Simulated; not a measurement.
# In6U2, PBE +U: a self-consistent calculation at fixed positions

Program: an electronic-structure code (development build), plane waves with its own PAW datasets. The cell matches entry 1538102 of the Crystallography Open Database, at 1.037 times its volume per atom.

## Input

Lengths are in Å, energies in eV and positions fractional. Keys for the starting density, mixing and convergence are left out.

```yaml
crystal:
  lattice:
    - [4.6515417, 0.0, 4.6515417]
    - [0.0, 4.6515417, 0.0]
    - [4.6515417, 0.0, -4.6515417]
  atoms:
    - { symbol: In, position: [0.25, 0.5, 0.75] }
    - { symbol: In, position: [0.75, 0.5, 0.25] }
    - { symbol: In, position: [0.0, 0.0, 0.5] }
    - { symbol: In, position: [0.5, 0.0, 0.0] }
    - { symbol: In, position: [0.25, 0.5, 0.25] }
    - { symbol: In, position: [0.75, 0.5, 0.75] }
    - { symbol: U, position: [0.0, 0.0, 0.0], spin: 2.0 }
    - { symbol: U, position: [0.5, 0.0, 0.5], spin: 2.0 }
kpoints:
  mp_grid: { grid: [3, 4, 3], shift: [0.5, 0.5, 0.5] }
magnetization:
  spin_polarized: true
scf:
  occupations: { method: fermi_dirac }
hamiltonian:
  pseudopotentials: { kind: paw }
  xc: pbe
  hubbard:
    projectors: all-electron-ortho-atomic
    sites: [{ species: U, l: f, u_eff: 5.23 }]
basis:
  ecutwfc: 420
```

## Result

- Free energy: -61766.0067 eV per cell, -7720.7508 eV per atom (its zero depends on the PAW datasets)
- Energy extrapolated to zero smearing: -61765.9592 eV per cell
- Valence electrons: 106
- k-points at the start of the run: 6
- Spin: collinear
- Total spin moment of the cell: about 5.8 μB

Electrons near each atom are the smooth valence density's integral over a sphere (radii in Å: In 1.40, U 1.40). The spheres may overlap, only waves up to 11 Å⁻¹ are summed, and the values aren't ionic charges. The spin moments are the program's own, from other spheres that don't overlap.

| Atom | Electrons | Spin moment, μB |
|---|---|---|
| In 1 | 11.50 | -0.02 |
| In 2 | 11.50 | -0.02 |
| In 3 | 11.49 | -0.01 |
| In 4 | 11.49 | -0.01 |
| In 5 | 11.50 | -0.02 |
| In 6 | 11.50 | -0.02 |
| U 7 | 10.95 | 2.77 |
| U 8 | 10.95 | 2.77 |

Long-wave Fourier components of the smooth valence density, as the integral over the cell of the density times exp(-iG·r), in electrons:

| h k l | d, Å | Re | Im |
|---|---|---|---|
| 0 1 0 | 4.652 | -1.68 | 0.00 |
| 1 0 1 | 4.652 | -1.66 | 0.00 |
| 1 0 -1 | 4.652 | -1.66 | 0.00 |
| 0 0 2 | 3.289 | -3.76 | 0.00 |
| 1 1 1 | 3.289 | -3.74 | 0.00 |
| 1 1 -1 | 3.289 | -3.74 | 0.00 |
| 1 -1 1 | 3.289 | -3.74 | 0.00 |
| 1 -1 -1 | 3.289 | -3.74 | 0.00 |
| 2 0 0 | 3.289 | -3.76 | 0.00 |
| 0 1 2 | 2.686 | 49.8 | 0.00 |
| 0 1 -2 | 2.686 | 49.8 | 0.00 |
| 2 1 0 | 2.686 | 49.8 | 0.00 |
| 2 -1 0 | 2.686 | 49.8 | 0.00 |
| 0 2 0 | 2.326 | 41.2 | 0.00 |

This state isn't known to be the ground state. An open f shell has many self-consistent states, and a run often ends in a higher one.
